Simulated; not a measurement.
# Li6Hg2, PBE: a self-consistent calculation at fixed positions

Program: an electronic-structure code (development build), plane waves with its own PAW datasets. The cell is a crystal's, with a point defect. It was generated, and needn't be a real material.

## Input

Lengths are in Å, energies in eV and positions fractional. Keys for the starting density, mixing and convergence are left out.

```yaml
crystal:
  lattice:
    - [-3.352379, 0.072847, 3.39766]
    - [3.255576, -0.050576, 3.300857]
    - [-0.123423, 6.625432, 0.022271]
  atoms:
    - { symbol: Li, position: [0.993026, 0.504499, 0.246759] }
    - { symbol: Li, position: [0.499989, 0.000133, 0.760544] }
    - { symbol: Li, position: [0.00145, 0.495186, 0.764634] }
    - { symbol: Hg, position: [0.497833, 0.979988, 0.260532] }
    - { symbol: Li, position: [0.016642, 0.980858, 0.000311] }
    - { symbol: Hg, position: [0.507567, 0.517014, 0.496265] }
    - { symbol: Li, position: [0.995373, 0.994975, 0.492911] }
    - { symbol: Li, position: [0.486686, 0.505409, 0.00182] }
kpoints:
  mp_grid: { grid: [4, 4, 3], shift: [0.0, 0.5, 0.0] }
magnetization:
  spin_polarized: false
scf:
  occupations: { method: fermi_dirac }
  lower_state_search: "off"
hamiltonian:
  pseudopotentials: { kind: paw }
  xc: pbe
basis:
  ecutwfc: 420
```

## Result

- Free energy: -28856.5354 eV per cell, -3607.0669 eV per atom (its zero depends on the PAW datasets)
- Energy extrapolated to zero smearing: -28856.4755 eV per cell
- Valence electrons: 58
- k-points at the start of the run: 24
- Spin: not polarised

Electrons near each atom are the smooth valence density's integral over a sphere (radii in Å: Li 1.40, Hg 1.40). The spheres may overlap, only waves up to 11 Å⁻¹ are summed, and the values aren't ionic charges.

| Atom | Electrons |
|---|---|
| Li 1 | 2.59 |
| Li 2 | 2.58 |
| Li 3 | 2.57 |
| Hg 4 | 18.64 |
| Li 5 | 2.60 |
| Hg 6 | 18.63 |
| Li 7 | 2.58 |
| Li 8 | 2.60 |

Long-wave Fourier components of the smooth valence density, as its integral over the cell times exp(-iG·r), in electrons:

| h k l | d, Å | Re | Im |
|---|---|---|---|
| 0 0 1 | 6.622 | -16.1 | -15.9 |
| 1 0 0 | 4.771 | -28.1 | 0.26 |
| 0 1 0 | 4.635 | -0.05 | 4.20 |
| 1 0 1 | 3.929 | 13.9 | 11.9 |
| 0 1 -1 | 3.837 | 9.55 | 10.9 |
| 1 0 -1 | 3.815 | 13.8 | -14.0 |
| 0 1 1 | 3.759 | 13.4 | -13.6 |
| 1 1 0 | 3.348 | -0.03 | -3.80 |
| 0 0 2 | 3.311 | 0.16 | 3.00 |
| 1 -1 0 | 3.301 | 0.01 | 2.02 |
| 1 -1 1 | 2.999 | -8.98 | 9.14 |
| 1 1 1 | 2.995 | -11.7 | 12.1 |
| 1 1 -1 | 2.981 | -8.19 | -8.03 |
| 1 -1 -1 | 2.912 | -11.1 | -10.8 |

This state isn't known to be the ground state.
